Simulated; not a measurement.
# Sr2Fe2O4, PBEsol +U: a self-consistent calculation at fixed positions

Program: an electronic-structure code (development build), plane waves with its own PAW datasets. The cell is strained, with displaced atoms. It was generated, and needn't be a real material.

## Input

Lengths are in Å, energies in eV and positions fractional. Keys for the starting density, mixing and convergence are left out.

```yaml
crystal:
  lattice:
    - [4.063894, -0.072289, -0.073352]
    - [-0.072289, 3.998524, -0.06522]
    - [-0.127728, -0.113566, 6.957992]
  atoms:
    - { symbol: Sr, position: [0.528371, 0.530325, 0.251927] }
    - { symbol: Sr, position: [0.476308, 0.495313, 0.754731] }
    - { symbol: Fe, position: [0.010016, 0.005201, 0.992741], spin: 4.0 }
    - { symbol: Fe, position: [0.999881, 0.982726, 0.505882], spin: 4.0 }
    - { symbol: O, position: [0.485128, 0.006898, 0.99904] }
    - { symbol: O, position: [0.492294, 0.005702, 0.499361] }
    - { symbol: O, position: [0.98848, 0.506962, 0.005635] }
    - { symbol: O, position: [0.003021, 0.498702, 0.496414] }
kpoints:
  mp_grid: { grid: [5, 5, 3], shift: [0.0, 0.5, 0.0] }
magnetization:
  spin_polarized: true
scf:
  occupations: { method: fermi_dirac, width: 0.0531 }
hamiltonian:
  pseudopotentials: { kind: paw }
  xc: pbesol
  hubbard:
    projectors: all-electron-ortho-atomic
    sites: [{ species: Fe, l: d, u_eff: 4.54 }]
    double_counting: amf
total_charge: -2
basis:
  ecutwfc: 420
```

## Result

- Free energy: -18112.2571 eV per cell, -2264.0321 eV per atom (its zero depends on the PAW datasets)
- Energy extrapolated to zero smearing: -18112.2524 eV per cell
- Valence electrons: 78
- k-points at the start of the run: 38
- Spin: collinear
- Total spin moment of the cell: about 1.9 μB

Electrons near each atom are the smooth valence density's integral over a sphere (radii in Å: Sr 1.40, Fe 1.40, O 0.95). The spheres may overlap, only waves up to 11 Å⁻¹ are summed, and the values aren't ionic charges. The spin moments are the program's own, from other spheres that don't overlap.

| Atom | Electrons | Spin moment, μB |
|---|---|---|
| Sr 1 | 8.23 | 0.01 |
| Sr 2 | 8.23 | 0.01 |
| Fe 3 | 16.08 | 0.66 |
| Fe 4 | 16.06 | 0.66 |
| O 5 | 5.72 | 0.01 |
| O 6 | 5.70 | 0.01 |
| O 7 | 5.71 | 0.02 |
| O 8 | 5.72 | 0.03 |

Long-wave Fourier components of the smooth valence density, as its integral over the cell times exp(-iG·r), in electrons:

| h k l | d, Å | Re | Im |
|---|---|---|---|
| 0 0 1 | 6.952 | 0.14 | 0.90 |
| 1 0 0 | 4.060 | 13.9 | -1.10 |
| 0 1 0 | 3.995 | 13.9 | 1.77 |
| 1 0 -1 | 3.564 | -2.06 | -1.31 |
| 0 1 -1 | 3.515 | -1.22 | -2.80 |
| 0 0 2 | 3.476 | 33.1 | 0.65 |
| 1 0 1 | 3.450 | 1.76 | 0.12 |
| 0 1 1 | 3.414 | 1.12 | -0.30 |
| 1 -1 0 | 2.901 | 13.8 | -2.37 |
| 1 1 0 | 2.797 | 12.9 | -0.97 |
| 1 0 -2 | 2.690 | 29.0 | -0.80 |
| 1 -1 -1 | 2.680 | 0.54 | -1.07 |
| 1 -1 1 | 2.675 | -0.16 | 1.12 |
| 0 1 -2 | 2.667 | 28.8 | -0.07 |

This state isn't known to be the ground state.
